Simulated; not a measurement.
# PbTiO3, LDA with spin-orbit coupling: a self-consistent calculation at fixed positions

Program: an electronic-structure code (development build), plane waves with its own PAW datasets. The cell matches entry 2107523 of the Crystallography Open Database, at 1.030 times its volume per atom.

## Input

Lengths are in Å, energies in eV and positions fractional. Keys for the starting density, mixing and convergence are left out.

```yaml
crystal:
  lattice:
    - [3.95039648, 0.0, 0.0]
    - [0.0, 3.95039648, 0.0]
    - [0.0, 0.0, 4.16509962]
  atoms:
    - { symbol: Pb, position: [0.0, 0.0, 0.0] }
    - { symbol: Ti, position: [0.5, 0.5, 0.5347], spin: 1, spin_axis: [0.0, 0.0, 1.0] }
    - { symbol: O, position: [0.5, 0.5, 0.102] }
    - { symbol: O, position: [0.5, 0.0, 0.605] }
    - { symbol: O, position: [0.0, 0.5, 0.605] }
kpoints:
  mp_grid: { grid: [5, 5, 4], shift: [0.5, 0.5, 0.5] }
magnetization:
  noncollinear: true
  spin_orbit: true
scf:
  occupations: { method: fermi_dirac, width: 0.0209 }
hamiltonian:
  pseudopotentials: { kind: paw_fr }
  xc: lda
basis:
  ecutwfc: 420
```

## Result

- Free energy: -15759.2689 eV per cell, -3151.8538 eV per atom (its zero depends on the PAW datasets)
- Energy extrapolated to zero smearing: -15759.2689 eV per cell
- Valence electrons: 44
- k-points at the start of the run: 14
- Spin: spinor wavefunctions, with every site's spin moment under 0.01 μB

Electrons near each atom are the smooth valence density's integral over a sphere (radii in Å: Pb 1.40, Ti 1.40, O 0.95). The spheres may overlap, only waves up to 11 Å⁻¹ are summed, and the values aren't ionic charges.

| Atom | Electrons |
|---|---|
| Pb 1 | 11.82 |
| Ti 2 | 11.87 |
| O 3 | 5.63 |
| O 4 | 5.64 |
| O 5 | 5.64 |

Long-wave Fourier components of the smooth valence density, as its integral over the cell times exp(-iG·r), in electrons:

| h k l | d, Å | Re | Im |
|---|---|---|---|
| 0 0 1 | 4.165 | -2.99 | 5.12 |
| 0 1 0 | 3.950 | -4.32 | 0.00 |
| 1 0 0 | 3.950 | -4.32 | 0.00 |
| 0 1 1 | 2.866 | 10.4 | 1.10 |
| 0 1 -1 | 2.866 | 10.4 | -1.10 |
| 1 0 1 | 2.866 | 10.4 | 1.10 |
| 1 0 -1 | 2.866 | 10.4 | -1.10 |
| 1 1 0 | 2.793 | 9.37 | 0.00 |
| 1 -1 0 | 2.793 | 9.37 | 0.00 |
| 1 1 1 | 2.320 | 8.47 | -5.40 |
| 1 1 -1 | 2.320 | 8.47 | 5.40 |
| 1 -1 1 | 2.320 | 8.47 | -5.40 |
| 1 -1 -1 | 2.320 | 8.47 | 5.40 |
| 0 0 2 | 2.083 | 11.6 | -11.3 |

This state isn't known to be the ground state.
